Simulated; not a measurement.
# Ta2S6Ag2, r2SCAN with spin-orbit coupling: a self-consistent calculation at fixed positions

Program: an electronic-structure code (development build), plane waves with its own PAW datasets. The cell is strained, with displaced atoms. It was generated, and needn't be a real material.

## Input

Lengths are in Å, energies in eV and positions fractional. Keys for the starting density, mixing and convergence are left out.

```yaml
crystal:
  lattice:
    - [3.369613, -0.030797, 0.11031]
    - [1.748949, -6.94963, 0.128709]
    - [-0.25322, 0.081068, -7.754497]
  atoms:
    - { symbol: Ta, position: [0.248728, 0.484469, 0.751101] }
    - { symbol: Ta, position: [0.737385, 0.521505, 0.245702] }
    - { symbol: S, position: [0.89132, 0.213998, 0.754442] }
    - { symbol: S, position: [0.108747, 0.781857, 0.252622] }
    - { symbol: Ag, position: [0.994855, 0.999564, 0.502625] }
    - { symbol: Ag, position: [0.002813, 0.001606, 0.995967] }
    - { symbol: S, position: [0.667051, 0.656467, 0.575074] }
    - { symbol: S, position: [0.330747, 0.349909, 0.06982] }
    - { symbol: S, position: [0.33651, 0.342945, 0.421615] }
    - { symbol: S, position: [0.677827, 0.65088, 0.925208] }
kpoints:
  mp_grid: { grid: [6, 3, 3], shift: [0.5, 0.5, 0.5] }
magnetization:
  noncollinear: true
  spin_orbit: true
scf:
  occupations: { method: fermi_dirac }
hamiltonian:
  pseudopotentials: { kind: paw_fr }
  xc: r2scan
basis:
  ecutwfc: 500
```

## Result

- Free energy: -40473.9751 eV per cell, -4047.3975 eV per atom (its zero depends on the PAW datasets)
- Energy extrapolated to zero smearing: -40473.9717 eV per cell
- Valence electrons: 100
- k-points at the start of the run: 27
- Spin: spinor wavefunctions, with every site's spin moment under 0.01 μB

Electrons near each atom are the smooth valence density's integral over a sphere (radii in Å: Ta 1.40, S 1.32, Ag 1.40). The spheres may overlap, only waves up to 11 Å⁻¹ are summed, and the values aren't ionic charges.

| Atom | Electrons |
|---|---|
| Ta 1 | 11.30 |
| Ta 2 | 11.30 |
| S 3 | 5.56 |
| S 4 | 5.57 |
| Ag 5 | 18.04 |
| Ag 6 | 18.01 |
| S 7 | 5.50 |
| S 8 | 5.54 |
| S 9 | 5.47 |
| S 10 | 5.56 |

Long-wave Fourier components of the smooth valence density, as its integral over the cell times exp(-iG·r), in electrons:

| h k l | d, Å | Re | Im |
|---|---|---|---|
| 0 0 1 | 7.741 | 0.56 | 0.79 |
| 0 1 0 | 6.932 | 3.20 | 0.31 |
| 0 1 -1 | 5.217 | -5.15 | -1.18 |
| 0 1 1 | 5.113 | 3.80 | 0.29 |
| 0 0 2 | 3.870 | 14.1 | 0.48 |
| 0 2 0 | 3.466 | 31.9 | -0.92 |
| 0 1 -2 | 3.409 | 36.1 | -0.94 |
| 0 1 2 | 3.351 | 36.6 | 0.06 |
| 1 1 0 | 3.282 | 25.0 | 0.23 |
| 1 0 0 | 3.256 | 25.0 | 0.28 |
| 0 2 -1 | 3.188 | -3.48 | -1.09 |
| 0 2 1 | 3.140 | 4.47 | 0.38 |
| 1 1 -1 | 3.099 | 5.40 | -1.06 |
| 1 0 -1 | 3.066 | -5.35 | -1.65 |

This state isn't known to be the ground state.
